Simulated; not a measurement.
# N8Be8Ca4, BLYP: a self-consistent calculation at fixed positions

Program: an electronic-structure code (development build), plane waves with its own PAW datasets. The cell is disordered. It was generated, and needn't be a real material.

## Input

Lengths are in Å, energies in eV and positions fractional. Keys for the starting density, mixing and convergence are left out.

```yaml
crystal:
  lattice:
    - [5.937403, -0.094258, 0.05148]
    - [-0.125624, 5.899618, -0.471048]
    - [0.692188, -0.962688, 6.407476]
  atoms:
    - { symbol: "N", position: [0.82593, 0.739872, 0.580085] }
    - { symbol: "N", position: [0.05904, 0.939667, 0.750453] }
    - { symbol: "N", position: [0.048992, 0.299746, 0.803162] }
    - { symbol: "N", position: [0.006011, 0.641275, 0.346423] }
    - { symbol: "N", position: [0.7128, 0.599864, 0.348242] }
    - { symbol: "N", position: [0.007476, 0.624957, 0.749759] }
    - { symbol: "N", position: [0.194943, 0.821816, 0.497281] }
    - { symbol: "N", position: [0.665173, 0.275682, 0.187088] }
    - { symbol: Be, position: [0.060548, 0.335336, 0.110284] }
    - { symbol: Be, position: [0.494702, 0.00194, 0.084658] }
    - { symbol: Be, position: [0.334302, 0.279398, 0.349377] }
    - { symbol: Be, position: [0.856516, 0.525772, 0.987753] }
    - { symbol: Be, position: [0.816088, 0.119658, 0.920699] }
    - { symbol: Be, position: [0.664033, 0.906736, 0.311656] }
    - { symbol: Be, position: [0.712483, 0.775341, 0.871227] }
    - { symbol: Be, position: [0.520591, 0.508333, 0.695074] }
    - { symbol: Ca, position: [0.434306, 0.560055, 0.10076] }
    - { symbol: Ca, position: [0.479644, 0.044652, 0.696709] }
    - { symbol: Ca, position: [0.06545, 0.908772, 0.114128] }
    - { symbol: Ca, position: [0.880699, 0.305215, 0.48423] }
kpoints:
  mp_grid: { grid: [3, 3, 3], shift: [0.5, 0.5, 0.0] }
magnetization:
  spin_polarized: false
scf:
  occupations: { method: fermi_dirac, width: 0.0331 }
  lower_state_search: "off"
hamiltonian:
  pseudopotentials: { kind: paw }
  xc: blyp
basis:
  ecutwfc: 420
```

## Result

- Free energy: -11093.6393 eV per cell, -554.6820 eV per atom (its zero depends on the PAW datasets)
- Energy extrapolated to zero smearing: -11093.6202 eV per cell
- Valence electrons: 96
- k-points at the start of the run: 14
- Spin: not polarised

Electrons near each atom are the smooth valence density's integral over a sphere (radii in Å: N 1.02, Be 1.31, Ca 1.40). The spheres may overlap, only waves up to 11 Å⁻¹ are summed, and the values aren't ionic charges.

| Atom | Electrons |
|---|---|
| N 1 | 4.72 |
| N 2 | 4.65 |
| N 3 | 4.68 |
| N 4 | 4.78 |
| N 5 | 4.75 |
| N 6 | 4.65 |
| N 7 | 4.57 |
| N 8 | 4.74 |
| Be 9 | 2.14 |
| Be 10 | 2.33 |
| Be 11 | 1.62 |
| Be 12 | 2.38 |
| Be 13 | 2.58 |
| Be 14 | 1.99 |
| Be 15 | 2.61 |
| Be 16 | 1.65 |
| Ca 17 | 8.86 |
| Ca 18 | 8.70 |
| Ca 19 | 8.87 |
| Ca 20 | 8.84 |

Long-wave Fourier components of the smooth valence density, as the integral over the cell of the density times exp(-iG·r), in electrons:

| h k l | d, Å | Re | Im |
|---|---|---|---|
| 0 0 1 | 6.306 | -4.03 | -0.53 |
| 1 0 0 | 5.897 | 13.6 | 6.04 |
| 0 1 0 | 5.764 | -1.37 | 7.06 |
| 0 1 -1 | 4.830 | -1.14 | -11.1 |
| 1 0 1 | 4.569 | -2.57 | -3.24 |
| 1 -1 0 | 4.146 | -5.19 | -12.8 |
| 1 1 0 | 4.099 | 5.30 | -2.53 |
| 1 0 -1 | 4.086 | -9.53 | -11.2 |
| 1 -1 1 | 3.924 | 9.75 | 0.90 |
| 0 1 1 | 3.845 | 3.04 | 8.97 |
| 1 1 -1 | 3.574 | 9.98 | 18.8 |
| 1 1 1 | 3.314 | 9.68 | -10.0 |
| 0 0 2 | 3.153 | -5.23 | -9.73 |
| 1 -1 -1 | 3.135 | 12.1 | 9.98 |

This state isn't known to be the ground state.
